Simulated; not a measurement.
# CrN2Cl2, a composed functional: a self-consistent calculation at fixed positions

Program: an electronic-structure code (development build), plane waves with its own PAW datasets. The cell is a known structure type with other elements put in, at an estimated volume. It was generated, and needn't be a real material.

## Input

Lengths are in Å, energies in eV and positions fractional. Keys for the starting density, mixing and convergence are left out.

```yaml
crystal:
  lattice:
    - [3.9390801, 3.99242838, 0.0]
    - [3.9390801, -3.99242838, 0.0]
    - [0.0, 0.0, -3.81412131]
  atoms:
    - { symbol: Cr, position: [0.0, 0.0, 0.0], spin: 3.0 }
    - { symbol: "N", position: [0.25, 0.75, 0.0] }
    - { symbol: "N", position: [0.75, 0.25, 0.0] }
    - { symbol: Cl, position: [0.226, 0.226, 0.5] }
    - { symbol: Cl, position: [0.774, 0.774, 0.5] }
kpoints:
  mp_grid: { grid: [3, 3, 5], shift: [0, 0, 0] }
magnetization:
  spin_polarized: true
scf:
  occupations: { method: fermi_dirac }
hamiltonian:
  pseudopotentials: { kind: paw }
  xc:
    exchange: pbe
    correlation: pbe
    exx: { coeff: 0.251, omega: 0.299 }
basis:
  ecutwfc: 420
```

## Result

- Free energy: -6299.9886 eV per cell, -1259.9977 eV per atom (its zero depends on the PAW datasets)
- Energy extrapolated to zero smearing: -6299.9886 eV per cell
- Valence electrons: 38
- k-points at the start of the run: 12
- Spin: collinear
- Total spin moment of the cell: about -2.0 μB

Electrons near each atom are the smooth valence density's integral over a sphere (radii in Å: Cr 1.40, N 1.02, Cl 1.28). The spheres may overlap, only waves up to 11 Å⁻¹ are summed, and the values aren't ionic charges. The spin moments are the program's own, from other spheres that don't overlap.

| Atom | Electrons | Spin moment, μB |
|---|---|---|
| Cr 1 | 13.11 | 2.67 |
| N 2 | 4.22 | -1.87 |
| N 3 | 4.22 | -1.87 |
| Cl 4 | 6.15 | -0.15 |
| Cl 5 | 6.15 | -0.15 |

Long-wave Fourier components of the smooth valence density, as its integral over the cell times exp(-iG·r), in electrons:

| h k l | d, Å | Re | Im |
|---|---|---|---|
| 0 1 0 | 5.608 | 13.7 | 0.00 |
| 1 0 0 | 5.608 | 13.7 | 0.00 |
| 1 -1 0 | 3.992 | 12.4 | 0.00 |
| 1 1 0 | 3.939 | 9.32 | 0.00 |
| 0 0 1 | 3.814 | 8.77 | 0.00 |
| 0 1 1 | 3.154 | 8.38 | 0.00 |
| 0 1 -1 | 3.154 | 8.38 | 0.00 |
| 1 0 1 | 3.154 | 8.38 | 0.00 |
| 1 0 -1 | 3.154 | 8.38 | 0.00 |
| 0 2 0 | 2.804 | -3.07 | 0.00 |
| 2 0 0 | 2.804 | -3.07 | 0.00 |
| 1 -1 1 | 2.758 | -3.26 | 0.00 |
| 1 -1 -1 | 2.758 | -3.26 | 0.00 |
| 1 1 1 | 2.740 | 20.5 | 0.00 |

This state isn't known to be the ground state.
